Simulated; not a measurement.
# CaC, PBE: a self-consistent calculation at fixed positions

Program: an electronic-structure code (development build), plane waves with its own PAW datasets. The cell is a known structure type with other elements put in, at an estimated volume. It was generated, and needn't be a real material.

## Input

Lengths are in Å, energies in eV and positions fractional. Keys for the starting density, mixing and convergence are left out.

```yaml
crystal:
  lattice:
    - [0.0, 2.542656, 2.542656]
    - [2.542656, 0.0, 2.542656]
    - [2.542656, 2.542656, 0.0]
  atoms:
    - { symbol: Ca, position: [0.0, 0.0, 0.0] }
    - { symbol: C, position: [0.5, 0.5, 0.5] }
kpoints:
  mp_grid: { grid: [6, 6, 6], shift: [0.0, 0.0, 0.0] }
magnetization:
  spin_polarized: false
scf:
  occupations: { method: fermi_dirac, width: 0.01 }
  lower_state_search: "off"
hamiltonian:
  pseudopotentials: { kind: paw }
  xc: pbe
basis:
  ecutwfc: 420
```

## Result

- Free energy: -2065.2076 eV per cell, -1032.6038 eV per atom (its zero depends on the PAW datasets)
- Energy extrapolated to zero smearing: -2065.2066 eV per cell
- Valence electrons: 14
- k-points at the start of the run: 16
- Spin: not polarised

Electrons near each atom are the smooth valence density's integral over a sphere (radii in Å: Ca 1.40, C 1.06). The spheres may overlap, only waves up to 11 Å⁻¹ are summed, and the values aren't ionic charges.

| Atom | Electrons |
|---|---|
| Ca 1 | 8.67 |
| C 2 | 3.38 |

Long-wave Fourier components of the smooth valence density, as its integral over the cell times exp(-iG·r), in electrons:

| h k l | d, Å | Re | Im |
|---|---|---|---|
| 0 0 1 | 2.936 | 3.28 | 0.00 |
| 0 1 0 | 2.936 | 3.28 | 0.00 |
| 1 0 0 | 2.936 | 3.28 | 0.00 |
| 1 1 1 | 2.936 | 3.28 | 0.00 |
| 0 1 1 | 2.543 | 6.69 | 0.00 |
| 1 0 1 | 2.543 | 6.69 | 0.00 |
| 1 1 0 | 2.543 | 6.69 | 0.00 |
| 0 1 -1 | 1.798 | 3.82 | 0.00 |
| 1 0 -1 | 1.798 | 3.82 | 0.00 |
| 1 1 2 | 1.798 | 3.82 | 0.00 |
| 1 2 1 | 1.798 | 3.82 | 0.00 |
| 1 -1 0 | 1.798 | 3.82 | 0.00 |
| 2 1 1 | 1.798 | 3.82 | 0.00 |
| 0 1 2 | 1.533 | 1.68 | 0.00 |

This state isn't known to be the ground state.
